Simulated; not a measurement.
# CaMg2As2, PBEsol: a self-consistent calculation at fixed positions

Program: an electronic-structure code (development build), plane waves with its own PAW datasets. The cell matches entry 7221199 of the Crystallography Open Database, at 1.016 times its volume per atom.

## Input

Lengths are in Å, energies in eV and positions fractional. Keys for the starting density, mixing and convergence are left out.

```yaml
crystal:
  lattice:
    - [2.18142, 3.778331, 0.0]
    - [-2.18142, 3.778331, 0.0]
    - [0.0, 0.0, 7.167524]
  atoms:
    - { symbol: Ca, position: [0.0, 0.0, 0.0], spin: 0.2 }
    - { symbol: Mg, position: [0.3333, 0.3334, 0.6342], spin: 0.2 }
    - { symbol: Mg, position: [0.6667, 0.6666, 0.3658], spin: 0.2 }
    - { symbol: As, position: [0.3333, 0.3334, 0.2507], spin: 0.2 }
    - { symbol: As, position: [0.6667, 0.6666, 0.7493], spin: 0.2 }
kpoints:
  mp_grid: { grid: [5, 5, 3], shift: [0.0, 0.0, 0.5] }
magnetization:
  spin_polarized: true
scf:
  occupations: { method: fermi_dirac, width: 0.042 }
hamiltonian:
  pseudopotentials: { kind: paw }
  xc: pbesol
basis:
  ecutwfc: 420
total_charge: 1.0
```

## Result

- Free energy: -15255.0112 eV per cell, -3051.0022 eV per atom (its zero depends on the PAW datasets)
- Energy extrapolated to zero smearing: -15255.0028 eV per cell
- Valence electrons: 59
- k-points at the start of the run: 24
- Spin: collinear, with every site's spin moment under 0.01 μB

Electrons near each atom are the smooth valence density's integral over a sphere (radii in Å: Ca 1.40, Mg 1.40, As 1.40). The spheres may overlap, only waves up to 11 Å⁻¹ are summed, and the values aren't ionic charges.

| Atom | Electrons |
|---|---|
| Ca 1 | 8.33 |
| Mg 2 | 8.92 |
| Mg 3 | 8.92 |
| As 4 | 14.01 |
| As 5 | 14.01 |

Long-wave Fourier components of the smooth valence density, as its integral over the cell times exp(-iG·r), in electrons:

| h k l | d, Å | Re | Im |
|---|---|---|---|
| 0 0 1 | 7.168 | -3.61 | 0.00 |
| 1 0 0 | 3.778 | -12.7 | 0.00 |
| 1 1 0 | 3.778 | -12.7 | 0.00 |
| 0 1 0 | 3.778 | -12.7 | 0.00 |
| 0 0 2 | 3.584 | -17.8 | 0.00 |
| 1 0 1 | 3.342 | 1.90 | 0.00 |
| 1 0 -1 | 3.342 | 20.2 | 0.00 |
| 1 1 1 | 3.342 | 20.2 | 0.00 |
| 1 1 -1 | 3.342 | 1.90 | 0.00 |
| 0 1 1 | 3.342 | 1.91 | 0.00 |
| 0 1 -1 | 3.342 | 20.2 | 0.00 |
| 1 0 2 | 2.600 | 3.48 | 0.00 |
| 1 0 -2 | 2.600 | 26.0 | 0.00 |
| 1 1 2 | 2.600 | 26.0 | 0.00 |

This state isn't known to be the ground state.
